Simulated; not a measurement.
# Mg2Pb2O6, a composed functional: a self-consistent calculation at fixed positions

Program: an electronic-structure code (development build), plane waves with its own PAW datasets. The cell is a known structure type with other elements put in, then strained and with its atoms displaced. It was generated, and needn't be a real material.

## Input

Lengths are in Å, energies in eV and positions fractional. Keys for the starting density, mixing and convergence are left out.

```yaml
crystal:
  lattice:
    - [2.536279, -4.852553, -0.097602]
    - [2.595301, -1.83885, -4.633611]
    - [5.974275, -0.022734, -0.093254]
  atoms:
    - { symbol: Mg, position: [0.653646, 0.623052, 0.083452] }
    - { symbol: Mg, position: [0.361536, 0.354841, 0.924091] }
    - { symbol: Pb, position: [0.850508, 0.854147, 0.422973] }
    - { symbol: Pb, position: [0.141776, 0.136294, 0.579787] }
    - { symbol: O, position: [0.06799, 0.748369, 0.74572] }
    - { symbol: O, position: [0.452352, 0.051934, 0.74879] }
    - { symbol: O, position: [0.748033, 0.453808, 0.746561] }
    - { symbol: O, position: [0.943772, 0.255159, 0.256391] }
    - { symbol: O, position: [0.553953, 0.950156, 0.247793] }
    - { symbol: O, position: [0.242551, 0.553452, 0.256334] }
kpoints:
  mp_grid: { grid: [3, 3, 2], shift: [0, 0, 0] }
magnetization:
  spin_polarized: false
scf:
  occupations: { method: fermi_dirac }
hamiltonian:
  pseudopotentials: { kind: paw }
  xc:
    exchange: pbe
    correlation: pbe
    exx: [{ coeff: 0.228, omega: 0.644 }, { coeff: 0.073 }]
basis:
  ecutwfc: 420
```

## Result

The hybrid ran on the mesh above. Its free energy and density were then corrected to a 4×4×4 mesh, by adding the change that a PBE run showed between the two meshes.

- Free energy: -31068.3831 eV per cell, -3106.8383 eV per atom (its zero depends on the PAW datasets)
- Valence electrons: 84
- k-points at the start of the run: 10
- Spin: not polarised

Electrons near each atom are the smooth valence density's integral over a sphere (radii in Å: Mg 1.40, Pb 1.40, O 0.95). The spheres may overlap, only waves up to 11 Å⁻¹ are summed, and the values aren't ionic charges.

| Atom | Electrons |
|---|---|
| Mg 1 | 9.15 |
| Mg 2 | 9.15 |
| Pb 3 | 12.15 |
| Pb 4 | 12.12 |
| O 5 | 5.67 |
| O 6 | 5.66 |
| O 7 | 5.67 |
| O 8 | 5.67 |
| O 9 | 5.69 |
| O 10 | 5.67 |

Long-wave Fourier components of the smooth valence density, as its integral over the cell times exp(-iG·r), in electrons:

| h k l | d, Å | Re | Im |
|---|---|---|---|
| 0 0 1 | 5.025 | -4.67 | -0.18 |
| 1 1 1 | 4.604 | 2.93 | 1.17 |
| 0 1 0 | 4.570 | 1.60 | -0.20 |
| 1 0 0 | 4.478 | 2.22 | 0.59 |
| 1 1 0 | 4.065 | -10.9 | -0.18 |
| 0 1 1 | 4.064 | -10.8 | -0.15 |
| 1 0 1 | 3.969 | -8.90 | -0.29 |
| 1 1 2 | 2.974 | -23.7 | 0.02 |
| 0 1 -1 | 2.957 | -23.0 | -1.70 |
| 1 0 -1 | 2.943 | -23.7 | 0.43 |
| 1 2 1 | 2.810 | 15.1 | 2.38 |
| 2 1 1 | 2.736 | 15.4 | 0.85 |
| 1 -1 0 | 2.722 | 13.9 | -1.62 |
| 0 1 2 | 2.562 | 0.41 | -0.40 |

This state isn't known to be the ground state.
